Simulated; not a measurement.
# Se2SbTl, r2SCAN: a self-consistent calculation at fixed positions

Program: an electronic-structure code (development build), plane waves with its own PAW datasets. The cell is a known structure type with other elements put in, at an estimated volume. It was generated, and needn't be a real material.

## Input

Lengths are in Å, energies in eV and positions fractional. Keys for the starting density, mixing and convergence are left out.

```yaml
crystal:
  lattice:
    - [2.111978, 3.65805, 0.0]
    - [-2.111978, 3.65805, 0.0]
    - [0.0, -2.438697, 7.414755]
  atoms:
    - { symbol: Se, position: [0.243, 0.243, 0.729] }
    - { symbol: Se, position: [0.757, 0.757, 0.271] }
    - { symbol: Sb, position: [0.5, 0.5, 0.5] }
    - { symbol: Tl, position: [0.0, 0.0, 0.0] }
kpoints:
  mp_grid: { grid: [5, 5, 3], shift: [0.5, 0.5, 0.0] }
magnetization:
  spin_polarized: false
scf:
  occupations: { method: fermi_dirac, width: 0.0157 }
  lower_state_search: "off"
hamiltonian:
  pseudopotentials: { kind: paw }
  xc: r2scan
basis:
  ecutwfc: 500
```

## Result

- Free energy: -28915.4048 eV per cell, -7228.8512 eV per atom (its zero depends on the PAW datasets)
- Energy extrapolated to zero smearing: -28915.4048 eV per cell
- Valence electrons: 60
- k-points at the start of the run: 24
- Spin: not polarised

Electrons near each atom are the smooth valence density's integral over a sphere (radii in Å: Se 1.40, Sb 1.40, Tl 1.40). The spheres may overlap, only waves up to 11 Å⁻¹ are summed, and the values aren't ionic charges.

| Atom | Electrons |
|---|---|
| Se 1 | 14.94 |
| Se 2 | 14.94 |
| Sb 3 | 12.79 |
| Tl 4 | 11.18 |

Long-wave Fourier components of the smooth valence density, as the integral over the cell of the density times exp(-iG·r), in electrons:

| h k l | d, Å | Re | Im |
|---|---|---|---|
| 0 0 1 | 7.415 | -5.84 | 0.00 |
| 0 0 2 | 3.707 | -5.16 | 0.00 |
| 1 0 0 | 3.610 | -0.74 | 0.00 |
| 1 1 -1 | 3.610 | -0.74 | 0.00 |
| 0 1 0 | 3.610 | -0.74 | 0.00 |
| 1 0 -1 | 3.475 | -5.93 | 0.00 |
| 1 1 0 | 3.475 | -5.93 | 0.00 |
| 0 1 -1 | 3.475 | -5.93 | 0.00 |
| 1 0 1 | 3.056 | 37.7 | 0.00 |
| 1 1 -2 | 3.056 | 37.7 | 0.00 |
| 0 1 1 | 3.056 | 37.7 | 0.00 |
| 1 0 -2 | 2.825 | 2.70 | 0.00 |
| 0 1 -2 | 2.825 | 2.70 | 0.00 |
| 1 1 1 | 2.825 | 2.70 | 0.00 |

This state isn't known to be the ground state.
